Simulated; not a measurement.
# SbBaEuO6Dy, a composed functional: a self-consistent calculation at fixed positions

Program: an electronic-structure code (development build), plane waves with its own PAW datasets. The cell is a crystal's, with a point defect. It was generated, and needn't be a real material.

## Input

Lengths are in Å, energies in eV and positions fractional. Keys for the starting density, mixing and convergence are left out.

```yaml
crystal:
  lattice:
    - [0.03568, 4.242664, 4.256192]
    - [4.331321, 0.023571, 4.268301]
    - [4.324683, 4.248134, 0.030209]
  atoms:
    - { symbol: Sb, position: [0.01613, 0.001051, 0.995803] }
    - { symbol: Ba, position: [0.291512, 0.225277, 0.238778] }
    - { symbol: Eu, position: [0.750605, 0.784959, 0.735587] }
    - { symbol: O, position: [0.810034, 0.197564, 0.231028] }
    - { symbol: O, position: [0.243763, 0.748428, 0.213938] }
    - { symbol: O, position: [0.25404, 0.75288, 0.772481] }
    - { symbol: O, position: [0.712176, 0.243233, 0.796596] }
    - { symbol: O, position: [0.222327, 0.166555, 0.821552] }
    - { symbol: O, position: [0.736671, 0.801818, 0.226368] }
    - { symbol: Dy, position: [0.485474, 0.5087, 0.463768] }
kpoints:
  mp_grid: { grid: [4, 4, 4], shift: [0.0, 0.5, 0.5] }
magnetization:
  spin_polarized: false
scf:
  occupations: { method: fermi_dirac }
  lower_state_search: "off"
hamiltonian:
  pseudopotentials: { kind: paw }
  xc: { exchange: slater, correlation: lyp }
basis:
  ecutwfc: 420
```

## Result

- Free energy: -34060.9530 eV per cell, -3406.0953 eV per atom (its zero depends on the PAW datasets)
- Energy extrapolated to zero smearing: -34060.0661 eV per cell
- Valence electrons: 98
- k-points at the start of the run: 32
- Spin: not polarised

Electrons near each atom are the smooth valence density's integral over a sphere (radii in Å: Sb 1.40, Ba 1.40, Eu 1.40, O 0.95, Dy 1.40). The spheres may overlap, only waves up to 11 Å⁻¹ are summed, and the values aren't ionic charges.

| Atom | Electrons |
|---|---|
| Sb 1 | 15.27 |
| Ba 2 | 7.36 |
| Eu 3 | 14.54 |
| O 4 | 5.70 |
| O 5 | 5.75 |
| O 6 | 5.59 |
| O 7 | 5.56 |
| O 8 | 6.00 |
| O 9 | 5.61 |
| Dy 10 | 18.05 |

Long-wave Fourier components of the smooth valence density, as its integral over the cell times exp(-iG·r), in electrons:

| h k l | d, Å | Re | Im |
|---|---|---|---|
| 1 1 1 | 4.957 | -0.78 | -11.4 |
| 0 1 0 | 4.921 | 5.85 | 8.05 |
| 0 0 1 | 4.911 | 2.53 | 2.76 |
| 1 0 0 | 4.903 | -4.93 | 3.86 |
| 0 1 1 | 4.310 | 19.3 | 1.13 |
| 1 1 0 | 4.247 | 20.5 | 1.80 |
| 1 0 1 | 4.234 | 18.0 | 0.41 |
| 1 2 1 | 3.040 | 26.7 | -1.86 |
| 1 1 2 | 3.030 | 25.1 | 4.36 |
| 1 0 -1 | 3.010 | 25.8 | -4.17 |
| 1 -1 0 | 3.010 | 25.3 | 3.93 |
| 2 1 1 | 3.005 | 24.6 | -6.00 |
| 0 1 -1 | 2.992 | 27.0 | -7.21 |
| 1 2 2 | 2.604 | 2.15 | 0.41 |

This state isn't known to be the ground state.
